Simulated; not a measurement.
# Os2Si2Sm, r2SCAN +U: a self-consistent calculation at fixed positions

Program: an electronic-structure code (development build), plane waves with its own PAW datasets. The cell is strained, with displaced atoms. It was generated, and needn't be a real material.

## Input

Lengths are in Å, energies in eV and positions fractional. Keys for the starting density, mixing and convergence are left out.

```yaml
crystal:
  lattice:
    - [-0.000369, 4.122082, 0.017164]
    - [4.131844, -0.000369, -0.007735]
    - [2.074884, 2.040561, -4.880649]
  atoms:
    - { symbol: Os, position: [0.769493, 0.257324, 0.500854], spin: 2.0 }
    - { symbol: Os, position: [0.286541, 0.786048, 0.489747], spin: 2.0 }
    - { symbol: Si, position: [0.374105, 0.376434, 0.255394] }
    - { symbol: Si, position: [0.626612, 0.631586, 0.775735] }
    - { symbol: Sm, position: [0.029821, 0.001918, 0.982201], spin: 5.0 }
kpoints:
  mp_grid: { grid: [5, 5, 4], shift: [0.5, 0.0, 0.0] }
magnetization:
  spin_polarized: true
scf:
  occupations: { method: fermi_dirac }
hamiltonian:
  pseudopotentials: { kind: paw }
  xc: r2scan
  hubbard:
    projectors: all-electron-ortho-atomic
    sites:
      - { species: Os, l: d, u_eff: 1.37 }
      - { species: Sm, l: f, u_eff: 5.54 }
basis:
  ecutwfc: 500
```

## Result

- Free energy: -32331.0811 eV per cell, -6466.2162 eV per atom (its zero depends on the PAW datasets)
- Energy extrapolated to zero smearing: -32331.0327 eV per cell
- Valence electrons: 56
- k-points at the start of the run: 51
- Spin: collinear
- Total spin moment of the cell: about 5.2 μB

Electrons near each atom are the smooth valence density's integral over a sphere (radii in Å: Os 1.40, Si 1.40, Sm 1.40). The spheres may overlap, only waves up to 11 Å⁻¹ are summed, and the values aren't ionic charges. The spin moments are the program's own, from other spheres that don't overlap.

| Atom | Electrons | Spin moment, μB |
|---|---|---|
| Os 1 | 15.18 | -0.01 |
| Os 2 | 15.19 | -0.01 |
| Si 3 | 4.30 | -0.01 |
| Si 4 | 3.98 | -0.01 |
| Sm 5 | 13.63 | 5.09 |

Long-wave Fourier components of the smooth valence density, as the integral over the cell of the density times exp(-iG·r), in electrons:

| h k l | d, Å | Re | Im |
|---|---|---|---|
| 0 0 1 | 4.885 | -13.3 | 0.56 |
| 0 1 1 | 3.811 | 6.42 | 1.54 |
| 1 0 0 | 3.809 | 6.54 | -1.75 |
| 0 1 0 | 3.800 | 9.96 | -0.34 |
| 1 0 1 | 3.787 | 8.08 | -0.56 |
| 1 -1 0 | 2.918 | -7.56 | -0.69 |
| 1 1 1 | 2.918 | -6.69 | 4.01 |
| 1 0 -1 | 2.566 | 9.04 | -2.31 |
| 0 1 2 | 2.562 | 8.08 | 1.33 |
| 0 1 -1 | 2.553 | 6.05 | -0.51 |
| 1 0 2 | 2.545 | 8.09 | 0.09 |
| 1 -1 -1 | 2.515 | 21.6 | -2.98 |
| 1 1 0 | 2.509 | 20.7 | -5.87 |
| 1 1 2 | 2.502 | 21.3 | -3.58 |

This state isn't known to be the ground state. An open f shell has many self-consistent states, and a run often ends in a higher one.
